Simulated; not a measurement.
# BaO3, r2SCAN: a self-consistent calculation at fixed positions

Program: an electronic-structure code (development build), plane waves with its own PAW datasets. The cell is a crystal's, with a point defect. It was generated, and needn't be a real material.

## Input

Lengths are in Å, energies in eV and positions fractional. Keys for the starting density, mixing and convergence are left out.

```yaml
crystal:
  lattice:
    - [4.157722, -0.061668, 0.03248]
    - [-0.061668, 4.098966, -0.060716]
    - [0.03248, -0.060716, 3.923518]
  atoms:
    - { symbol: Ba, position: [0.485973, 0.502932, 0.506989] }
    - { symbol: O, position: [0.528077, 0.966586, 0.00453] }
    - { symbol: O, position: [0.018953, 0.472358, 0.982432] }
    - { symbol: O, position: [0.989893, 0.984813, 0.489828] }
kpoints:
  mp_grid: { grid: [4, 5, 5], shift: [0.5, 0.5, 0.5] }
magnetization:
  spin_polarized: false
scf:
  occupations: { method: fermi_dirac }
  lower_state_search: "off"
hamiltonian:
  pseudopotentials: { kind: paw }
  xc: r2scan
basis:
  ecutwfc: 500
```

## Result

- Free energy: -7662.7114 eV per cell, -1915.6778 eV per atom (its zero depends on the PAW datasets)
- Energy extrapolated to zero smearing: -7662.6053 eV per cell
- Valence electrons: 28
- k-points at the start of the run: 50
- Spin: not polarised

Electrons near each atom are the smooth valence density's integral over a sphere (radii in Å: Ba 1.40, O 0.95). The spheres may overlap, only waves up to 11 Å⁻¹ are summed, and the values aren't ionic charges.

| Atom | Electrons |
|---|---|
| Ba 1 | 7.36 |
| O 2 | 5.27 |
| O 3 | 5.26 |
| O 4 | 5.22 |

Long-wave Fourier components of the smooth valence density, as its integral over the cell times exp(-iG·r), in electrons:

| h k l | d, Å | Re | Im |
|---|---|---|---|
| 1 0 0 | 4.156 | -0.30 | 0.14 |
| 0 1 0 | 4.096 | -0.36 | 0.76 |
| 0 0 1 | 3.922 | -0.10 | 0.31 |
| 1 -1 0 | 2.961 | -0.51 | 3.09 |
| 0 1 -1 | 2.876 | -1.16 | 0.68 |
| 1 1 0 | 2.875 | -1.18 | 0.51 |
| 1 0 1 | 2.874 | -0.96 | 0.43 |
| 1 0 -1 | 2.831 | -1.23 | 0.07 |
| 0 1 1 | 2.791 | -1.05 | -1.26 |
| 1 -1 1 | 2.401 | -12.4 | 1.86 |
| 1 1 -1 | 2.330 | -12.3 | -0.57 |
| 1 -1 -1 | 2.327 | -11.8 | 2.65 |
| 1 1 1 | 2.308 | -12.0 | -1.41 |
| 2 0 0 | 2.078 | 9.93 | -1.22 |

This state isn't known to be the ground state.
